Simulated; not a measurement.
# Rb6H6, PBE: a self-consistent calculation at fixed positions

Program: an electronic-structure code (development build), plane waves with its own PAW datasets. The cell is a slab in vacuum. It was generated, and needn't be a real material.

## Input

Lengths are in Å, energies in eV and positions fractional. Keys for the starting density, mixing and convergence are left out.

```yaml
crystal:
  lattice:
    - [4.42151, 0.0, 0.0]
    - [0.03059, -6.159065, 0.0]
    - [0.0, 0.0, 27.59268568]
  atoms:
    - { symbol: Rb, position: [0.234305, 0.262198, 0.30953035] }
    - { symbol: Rb, position: [0.756594, 0.726438, 0.38896443] }
    - { symbol: Rb, position: [0.215817, 0.19268, 0.45946386] }
    - { symbol: Rb, position: [0.726981, 0.701445, 0.54110675] }
    - { symbol: Rb, position: [0.234003, 0.191541, 0.61252947] }
    - { symbol: Rb, position: [0.74315, 0.656191, 0.69194735] }
    - { symbol: H, position: [0.236538, 0.751173, 0.30805265] }
    - { symbol: H, position: [0.738787, 0.209247, 0.38446213] }
    - { symbol: H, position: [0.245679, 0.704887, 0.46678313] }
    - { symbol: H, position: [0.689161, 0.179867, 0.5396077] }
    - { symbol: H, position: [0.260222, 0.674568, 0.61552609] }
    - { symbol: H, position: [0.734104, 0.163709, 0.68980774] }
kpoints:
  mp_grid: { grid: [4, 3, 1], shift: [0.5, 0.5, 0.0] }
magnetization:
  spin_polarized: false
scf:
  occupations: { method: fermi_dirac }
  lower_state_search: "off"
hamiltonian:
  pseudopotentials: { kind: paw }
  xc: pbe
efield:
  axis: 3
  dipole_correction: true
basis:
  ecutwfc: 420
```

## Result

- Free energy: -19700.2279 eV per cell, -1641.6857 eV per atom (its zero depends on the PAW datasets)
- Energy extrapolated to zero smearing: -19700.2279 eV per cell
- Valence electrons: 60
- k-points at the start of the run: 6
- Spin: not polarised

Electrons near each atom are the smooth valence density's integral over a sphere (radii in Å: Rb 1.40, H 0.66). The spheres may overlap, only waves up to 11 Å⁻¹ are summed, and the values aren't ionic charges.

| Atom | Electrons |
|---|---|
| Rb 1 | 7.44 |
| Rb 2 | 7.45 |
| Rb 3 | 7.45 |
| Rb 4 | 7.45 |
| Rb 5 | 7.45 |
| Rb 6 | 7.44 |
| H 7 | 0.57 |
| H 8 | 0.59 |
| H 9 | 0.59 |
| H 10 | 0.59 |
| H 11 | 0.59 |
| H 12 | 0.57 |

Long-wave Fourier components of the smooth valence density, as its integral over the cell times exp(-iG·r), in electrons:

| h k l | d, Å | Re | Im |
|---|---|---|---|
| 0 0 1 | 27.593 | -41.4 | 0.17 |
| 0 0 2 | 13.796 | 5.68 | -0.09 |
| 0 0 3 | 9.198 | 12.7 | -0.08 |
| 0 0 4 | 6.898 | -5.65 | 0.07 |
| 0 1 0 | 6.159 | -1.95 | -0.48 |
| 0 1 1 | 6.011 | -5.31 | -1.75 |
| 0 1 -1 | 6.011 | 5.08 | 1.68 |
| 0 1 2 | 5.624 | 4.76 | 1.91 |
| 0 1 -2 | 5.624 | 1.86 | -0.02 |
| 0 0 5 | 5.519 | -5.49 | 0.07 |
| 0 1 3 | 5.118 | 3.12 | -0.22 |
| 0 1 -3 | 5.118 | -8.81 | -1.96 |
| 0 0 6 | 4.599 | 3.00 | -0.05 |
| 0 1 4 | 4.594 | -5.28 | -0.18 |

This state isn't known to be the ground state.
